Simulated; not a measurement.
# As2O6Ba6B2, PBE: a self-consistent calculation at fixed positions

Program: an electronic-structure code (development build), plane waves with its own PAW datasets. The cell is disordered. It was generated, and needn't be a real material.

## Input

Lengths are in Å, energies in eV and positions fractional. Keys for the starting density, mixing and convergence are left out.

```yaml
crystal:
  lattice:
    - [8.238813, -0.161802, 0.377434]
    - [-1.024674, 7.590734, 0.922436]
    - [0.43631, 1.50226, 6.822888]
  atoms:
    - { symbol: As, position: [0.205729, 0.7903, 0.452908] }
    - { symbol: As, position: [0.739103, 0.490504, 0.565371] }
    - { symbol: O, position: [0.817941, 0.680802, 0.914483] }
    - { symbol: O, position: [0.029419, 0.18791, 0.505411] }
    - { symbol: O, position: [0.592156, 0.196087, 0.794826] }
    - { symbol: O, position: [0.680486, 0.601631, 0.177176] }
    - { symbol: O, position: [0.954966, 0.654344, 0.645804] }
    - { symbol: O, position: [0.247813, 0.884794, 0.046337] }
    - { symbol: Ba, position: [0.312638, 0.20762, 0.137706] }
    - { symbol: Ba, position: [0.680323, 0.133239, 0.416278] }
    - { symbol: Ba, position: [0.032132, 0.541531, 0.202232] }
    - { symbol: Ba, position: [0.922561, 0.227006, 0.890051] }
    - { symbol: B, position: [0.902705, 0.934318, 0.694906] }
    - { symbol: B, position: [0.141533, 0.938334, 0.791485] }
    - { symbol: Ba, position: [0.471326, 0.718288, 0.865613] }
    - { symbol: Ba, position: [0.3488, 0.407523, 0.559254] }
kpoints:
  mp_grid: { grid: [3, 3, 3], shift: [0.5, 0.0, 0.0] }
magnetization:
  spin_polarized: false
scf:
  occupations: { method: fermi_dirac }
  lower_state_search: "off"
hamiltonian:
  pseudopotentials: { kind: paw }
  xc: pbe
basis:
  ecutwfc: 420
```

## Result

- Free energy: -49117.1157 eV per cell, -3069.8197 eV per atom (its zero depends on the PAW datasets)
- Energy extrapolated to zero smearing: -49116.9601 eV per cell
- Valence electrons: 132
- k-points at the start of the run: 14
- Spin: not polarised

Electrons near each atom are the smooth valence density's integral over a sphere (radii in Å: As 1.40, O 0.95, Ba 1.40, B 1.15). The spheres may overlap, only waves up to 11 Å⁻¹ are summed, and the values aren't ionic charges.

| Atom | Electrons |
|---|---|
| As 1 | 13.79 |
| As 2 | 13.79 |
| O 3 | 5.34 |
| O 4 | 5.46 |
| O 5 | 5.43 |
| O 6 | 5.34 |
| O 7 | 5.37 |
| O 8 | 5.45 |
| Ba 9 | 7.40 |
| Ba 10 | 7.38 |
| Ba 11 | 7.40 |
| Ba 12 | 7.37 |
| B 13 | 2.17 |
| B 14 | 2.12 |
| Ba 15 | 7.34 |
| Ba 16 | 7.40 |

Long-wave Fourier components of the smooth valence density, as the integral over the cell of the density times exp(-iG·r), in electrons:

| h k l | d, Å | Re | Im |
|---|---|---|---|
| 1 0 0 | 8.056 | 9.03 | 2.17 |
| 0 1 0 | 7.177 | -14.8 | 5.23 |
| 0 0 1 | 6.548 | -16.2 | 9.28 |
| 1 -1 0 | 5.950 | -10.5 | -23.5 |
| 0 1 1 | 5.948 | 9.71 | 1.64 |
| 1 0 1 | 5.531 | -19.8 | -2.40 |
| 1 1 0 | 4.915 | 9.54 | -13.0 |
| 1 -1 -1 | 4.814 | 9.19 | 3.33 |
| 1 1 1 | 4.756 | -15.3 | -0.23 |
| 1 0 -1 | 4.726 | 8.10 | -0.99 |
| 0 1 -1 | 4.181 | 7.29 | 2.94 |
| 1 -1 1 | 4.083 | 7.18 | 11.2 |
| 2 0 0 | 4.028 | -18.4 | -3.46 |
| 2 -1 0 | 3.838 | 0.40 | 4.84 |

This state isn't known to be the ground state.
